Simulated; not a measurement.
# O4SbH, PBE: a self-consistent calculation at fixed positions

Program: an electronic-structure code (development build), plane waves with its own PAW datasets. The cell is a known structure type with other elements put in, at an estimated volume. It was generated, and needn't be a real material.

## Input

Lengths are in Å, energies in eV and positions fractional. Keys for the starting density, mixing and convergence are left out.

```yaml
crystal:
  lattice:
    - [3.293434, 3.211836, 0.0]
    - [3.293434, -3.211836, 0.0]
    - [0.0, 0.0, -3.295778]
  atoms:
    - { symbol: O, position: [0.159, 0.159, 0.5] }
    - { symbol: O, position: [0.841, 0.841, 0.5] }
    - { symbol: Sb, position: [0.5, 0.5, 0.5] }
    - { symbol: O, position: [0.278, 0.722, 0.0] }
    - { symbol: O, position: [0.722, 0.278, 0.0] }
    - { symbol: H, position: [0.0, 0.0, 0.0] }
kpoints:
  mp_grid: { grid: [4, 4, 6], shift: [0.0, 0.0, 0.5] }
magnetization:
  spin_polarized: false
scf:
  occupations: { method: fermi_dirac, width: 0.0417 }
  lower_state_search: "off"
hamiltonian:
  pseudopotentials: { kind: paw }
  xc: pbe
basis:
  ecutwfc: 420
```

## Result

- Free energy: -8758.7047 eV per cell, -1459.7841 eV per atom (its zero depends on the PAW datasets)
- Energy extrapolated to zero smearing: -8758.6775 eV per cell
- Valence electrons: 40
- k-points at the start of the run: 21
- Spin: not polarised

Electrons near each atom are the smooth valence density's integral over a sphere (radii in Å: O 0.95, Sb 1.40, H 0.66). The spheres may overlap, only waves up to 11 Å⁻¹ are summed, and the values aren't ionic charges.

| Atom | Electrons |
|---|---|
| O 1 | 5.31 |
| O 2 | 5.31 |
| Sb 3 | 12.97 |
| O 4 | 5.47 |
| O 5 | 5.47 |
| H 6 | 0.31 |

Long-wave Fourier components of the smooth valence density, as its integral over the cell times exp(-iG·r), in electrons:

| h k l | d, Å | Re | Im |
|---|---|---|---|
| 0 1 0 | 4.599 | -6.77 | 0.00 |
| 1 0 0 | 4.599 | -6.77 | 0.00 |
| 0 0 1 | 3.296 | -8.61 | 0.00 |
| 1 1 0 | 3.293 | 15.1 | 0.00 |
| 1 -1 0 | 3.212 | 10.1 | 0.00 |
| 0 1 1 | 2.679 | 2.58 | 0.00 |
| 0 1 -1 | 2.679 | 2.58 | 0.00 |
| 1 0 1 | 2.679 | 2.58 | 0.00 |
| 1 0 -1 | 2.679 | 2.58 | 0.00 |
| 1 1 1 | 2.330 | 3.35 | 0.00 |
| 1 1 -1 | 2.330 | 3.35 | 0.00 |
| 1 -1 1 | 2.300 | -20.1 | 0.00 |
| 1 -1 -1 | 2.300 | -20.1 | 0.00 |
| 0 2 0 | 2.299 | -2.22 | 0.00 |

This state isn't known to be the ground state.
